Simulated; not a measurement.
# Cr4P8, a composed functional +U: a self-consistent calculation at fixed positions

Program: an electronic-structure code (development build), plane waves with its own PAW datasets. The cell is a known structure type with other elements put in, at an estimated volume. It was generated, and needn't be a real material.

## Input

Lengths are in Å, energies in eV and positions fractional. Keys for the starting density, mixing and convergence are left out.

```yaml
crystal:
  lattice:
    - [6.26705285, 0.0, 0.0]
    - [0.0, 3.38825454, 0.0]
    - [0.0, 0.0, 8.43667652]
  atoms:
    - { symbol: Cr, position: [0.28038, 0.25, 0.16277] }
    - { symbol: Cr, position: [0.21962, 0.75, 0.66277] }
    - { symbol: Cr, position: [0.78038, 0.25, 0.33723] }
    - { symbol: Cr, position: [0.71962, 0.75, 0.83723] }
    - { symbol: P, position: [0.9049, 0.25, 0.6446] }
    - { symbol: P, position: [0.5951, 0.75, 0.1446] }
    - { symbol: P, position: [0.4049, 0.25, 0.8554] }
    - { symbol: P, position: [0.0951, 0.75, 0.3554] }
    - { symbol: P, position: [0.8908, 0.25, 0.0396] }
    - { symbol: P, position: [0.6092, 0.75, 0.5396] }
    - { symbol: P, position: [0.3908, 0.25, 0.4604] }
    - { symbol: P, position: [0.1092, 0.75, 0.9604] }
kpoints:
  mp_grid: { grid: [3, 5, 2], shift: [0.0, 0.0, 0.5] }
magnetization:
  spin_polarized: false
scf:
  occupations: { method: fermi_dirac }
  lower_state_search: "off"
hamiltonian:
  pseudopotentials: { kind: paw }
  xc: { exchange: rpbe, correlation: pbe }
  hubbard:
    projectors: all-electron-ortho-atomic
    sites: [{ species: Cr, l: d, u_eff: 3.27 }]
basis:
  ecutwfc: 420
```

## Result

- Free energy: -19583.2422 eV per cell, -1631.9369 eV per atom (its zero depends on the PAW datasets)
- Energy extrapolated to zero smearing: -19583.0473 eV per cell
- Valence electrons: 96
- k-points at the start of the run: 6
- Spin: not polarised

Electrons near each atom are the smooth valence density's integral over a sphere (radii in Å: Cr 1.40, P 1.39). The spheres may overlap, only waves up to 11 Å⁻¹ are summed, and the values aren't ionic charges.

| Atom | Electrons |
|---|---|
| Cr 1 | 13.31 |
| Cr 2 | 13.31 |
| Cr 3 | 13.31 |
| Cr 4 | 13.31 |
| P 5 | 4.45 |
| P 6 | 4.45 |
| P 7 | 4.45 |
| P 8 | 4.45 |
| P 9 | 4.79 |
| P 10 | 4.79 |
| P 11 | 4.79 |
| P 12 | 4.79 |

Eigenvalues of the Hubbard occupation matrices (for one spin):

- Cr 1 3d: 0.29 0.35 0.51 0.72 0.73
- Cr 2 3d: 0.29 0.35 0.51 0.72 0.73
- Cr 3 3d: 0.29 0.35 0.51 0.72 0.73
- Cr 4 3d: 0.29 0.35 0.51 0.72 0.73

Long-wave Fourier components of the smooth valence density, as the integral over the cell of the density times exp(-iG·r), in electrons:

| h k l | d, Å | Re | Im |
|---|---|---|---|
| 1 0 1 | 5.031 | -1.50 | 0.00 |
| 1 0 -1 | 5.031 | -1.50 | 0.00 |
| 0 0 2 | 4.218 | -13.1 | 0.00 |
| 1 0 2 | 3.499 | -28.0 | 0.00 |
| 1 0 -2 | 3.499 | 28.0 | 0.00 |
| 0 1 1 | 3.144 | -28.9 | 0.00 |
| 0 1 -1 | 3.144 | 28.9 | 0.00 |
| 2 0 0 | 3.134 | -31.3 | 0.00 |
| 2 0 1 | 2.938 | 8.52 | 0.00 |
| 2 0 -1 | 2.938 | -8.52 | 0.00 |
| 1 1 1 | 2.810 | -16.7 | 0.00 |
| 1 1 -1 | 2.810 | -16.7 | 0.00 |
| 1 -1 1 | 2.810 | 16.7 | 0.00 |
| 1 -1 -1 | 2.810 | 16.7 | 0.00 |

A later search on this cell and these settings reached a state 5.3 meV per atom lower, so the state above isn't the ground state. Spin polarisation was switched off, and a magnetic state may lie much lower.
